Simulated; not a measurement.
# RbO8SPd, a composed functional: a self-consistent calculation at fixed positions

Program: an electronic-structure code (development build), plane waves with its own PAW datasets. The cell is a crystal's, with a point defect. It was generated, and needn't be a real material.

## Input

Lengths are in Å, energies in eV and positions fractional. Keys for the starting density, mixing and convergence are left out.

```yaml
crystal:
  lattice:
    - [4.101115, 0.046366, 0.01624]
    - [1.417814, 4.598804, -0.003526]
    - [0.290544, 2.017889, 8.213341]
  atoms:
    - { symbol: Rb, position: [0.011104, 0.482571, 0.997697] }
    - { symbol: O, position: [0.330539, 0.962893, 0.850088] }
    - { symbol: O, position: [0.694042, 0.045042, 0.14247] }
    - { symbol: O, position: [0.211865, 0.228306, 0.582914] }
    - { symbol: O, position: [0.794361, 0.759645, 0.419731] }
    - { symbol: O, position: [0.510813, 0.373324, 0.754047] }
    - { symbol: O, position: [0.471175, 0.637676, 0.249935] }
    - { symbol: S, position: [0.540929, 0.871148, 0.276356] }
    - { symbol: O, position: [0.248368, 0.091826, 0.310642] }
    - { symbol: O, position: [0.759053, 0.91474, 0.690744] }
    - { symbol: Pd, position: [0.002356, 0.999662, 0.502413] }
kpoints:
  mp_grid: { grid: [5, 4, 3], shift: [0.0, 0.0, 0.0] }
magnetization:
  spin_polarized: false
scf:
  occupations: { method: fermi_dirac, width: 0.0634 }
  lower_state_search: "off"
hamiltonian:
  pseudopotentials: { kind: paw }
  xc: { exchange: r2scan, correlation: pbe }
total_charge: -2
basis:
  ecutwfc: 500
```

## Result

- Free energy: -15686.7659 eV per cell, -1426.0696 eV per atom (its zero depends on the PAW datasets)
- Energy extrapolated to zero smearing: -15686.6959 eV per cell
- Valence electrons: 83
- k-points at the start of the run: 31
- Spin: not polarised

Electrons near each atom are the smooth valence density's integral over a sphere (radii in Å: Rb 1.40, O 0.95, S 1.32, Pd 1.40). The spheres may overlap, only waves up to 11 Å⁻¹ are summed, and the values aren't ionic charges.

| Atom | Electrons |
|---|---|
| Rb 1 | 7.54 |
| O 2 | 5.32 |
| O 3 | 6.03 |
| O 4 | 5.50 |
| O 5 | 6.07 |
| O 6 | 5.28 |
| O 7 | 6.28 |
| S 8 | 11.48 |
| O 9 | 6.23 |
| O 10 | 5.48 |
| Pd 11 | 18.33 |

Long-wave Fourier components of the smooth valence density, as its integral over the cell times exp(-iG·r), in electrons:

| h k l | d, Å | Re | Im |
|---|---|---|---|
| 0 0 1 | 8.216 | -16.9 | -4.27 |
| 0 1 0 | 4.453 | 24.0 | 1.85 |
| 0 1 1 | 4.371 | -10.4 | -3.62 |
| 0 0 2 | 4.108 | 1.15 | 0.98 |
| 1 0 0 | 3.903 | 4.55 | 0.04 |
| 0 1 -1 | 3.577 | -23.6 | 0.53 |
| 1 0 -1 | 3.573 | -14.5 | -2.54 |
| 1 1 0 | 3.513 | -2.66 | -1.51 |
| 1 0 1 | 3.480 | -10.1 | 2.79 |
| 0 1 2 | 3.453 | -2.91 | -3.00 |
| 1 1 1 | 3.429 | -14.6 | 2.62 |
| 1 1 -1 | 3.063 | -1.88 | -0.93 |
| 1 1 2 | 2.902 | 12.6 | -1.08 |
| 1 0 -2 | 2.879 | 21.2 | 1.58 |

This state isn't known to be the ground state.
